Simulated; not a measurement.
# Ba2LaCoO6, PBE +U: a self-consistent calculation at fixed positions

Program: an electronic-structure code (development build), plane waves with its own PAW datasets. The cell is a known structure type with other elements put in, at an estimated volume. It was generated, and needn't be a real material.

## Input

Lengths are in Å, energies in eV and positions fractional. Keys for the starting density, mixing and convergence are left out.

```yaml
crystal:
  lattice:
    - [1.7362822, 3.01231512, 4.88909048]
    - [1.7362822, -3.01231512, 4.88909048]
    - [3.47272418, 0.0, -4.88909048]
  symmetry: { detect: false, time_reversal: true }
  atoms:
    - { symbol: Ba, position: [0.2524, 0.2524, 0.7546] }
    - { symbol: Ba, position: [0.7476, 0.7476, 0.2454] }
    - { symbol: La, position: [0.0, 0.0, 0.0] }
    - { symbol: Co, position: [0.5, 0.5, 0.5], spin: 3.0 }
    - { symbol: O, position: [0.281, 0.281, 0.356] }
    - { symbol: O, position: [0.719, 0.719, 0.644] }
    - { symbol: O, position: [0.274, 0.758, 0.7323] }
    - { symbol: O, position: [0.242, 0.726, 0.2677] }
    - { symbol: O, position: [0.726, 0.242, 0.2677] }
    - { symbol: O, position: [0.758, 0.274, 0.7323] }
kpoints:
  mp_grid: { grid: [4, 4, 4], shift: [0.5, 0.5, 0.5] }
magnetization:
  spin_polarized: true
scf:
  occupations: { method: methfessel_paxton, width: 0.0279 }
  lower_state_search: standard
hamiltonian:
  pseudopotentials: { kind: paw }
  xc: pbe
  hubbard:
    projectors: all-electron-ortho-atomic
    sites:
      - { species: Co, l: d, u_eff: 2.02 }
      - { species: O, l: p, u_eff: 0.0 }
    v: [{ species: [Co, O], l: [d, p], v: 0.79, r_cut: 2.294 }]
total_charge: 1
basis:
  ecutwfc: 420
```

## Result

- Free energy: -26695.1631 eV per cell, -2669.5163 eV per atom (its zero depends on the PAW datasets)
- Energy extrapolated to zero smearing: -26695.1631 eV per cell
- Valence electrons: 83
- k-points at the start of the run: 32
- Spin: collinear
- Total spin moment of the cell: about 3.0 μB

Electrons near each atom are the smooth valence density's integral over a sphere (radii in Å: Ba 1.40, La 1.40, Co 1.39, O 0.95). The spheres may overlap, only waves up to 11 Å⁻¹ are summed, and the values aren't ionic charges. The spin moments are the program's own, from other spheres that don't overlap.

| Atom | Electrons | Spin moment, μB |
|---|---|---|
| Ba 1 | 7.34 | 0.01 |
| Ba 2 | 7.34 | 0.01 |
| La 3 | 8.38 | -0.01 |
| Co 4 | 17.30 | 1.73 |
| O 5 | 5.54 | 0.24 |
| O 6 | 5.54 | 0.24 |
| O 7 | 5.55 | 0.12 |
| O 8 | 5.55 | 0.12 |
| O 9 | 5.55 | 0.12 |
| O 10 | 5.55 | 0.12 |

Long-wave Fourier components of the smooth valence density, as its integral over the cell times exp(-iG·r), in electrons:

| h k l | d, Å | Re | Im |
|---|---|---|---|
| 1 0 0 | 4.914 | -10.9 | 0.00 |
| 0 1 0 | 4.914 | -10.9 | 0.00 |
| 0 0 1 | 4.909 | -16.3 | 0.00 |
| 1 1 -1 | 4.889 | -11.2 | 0.00 |
| 0 1 -1 | 4.250 | 18.8 | 0.00 |
| 1 0 -1 | 4.250 | 18.8 | 0.00 |
| 1 1 0 | 4.247 | 20.2 | 0.00 |
| 1 -1 0 | 3.012 | 14.3 | 0.00 |
| 1 0 1 | 3.009 | 17.4 | 0.00 |
| 0 1 1 | 3.009 | 17.4 | 0.00 |
| 1 2 -1 | 3.000 | 14.6 | 0.00 |
| 2 1 -1 | 3.000 | 14.6 | 0.00 |
| 1 1 -2 | 2.998 | 12.0 | 0.00 |
| 1 -1 1 | 2.567 | -11.2 | 0.00 |

This state isn't known to be the ground state.
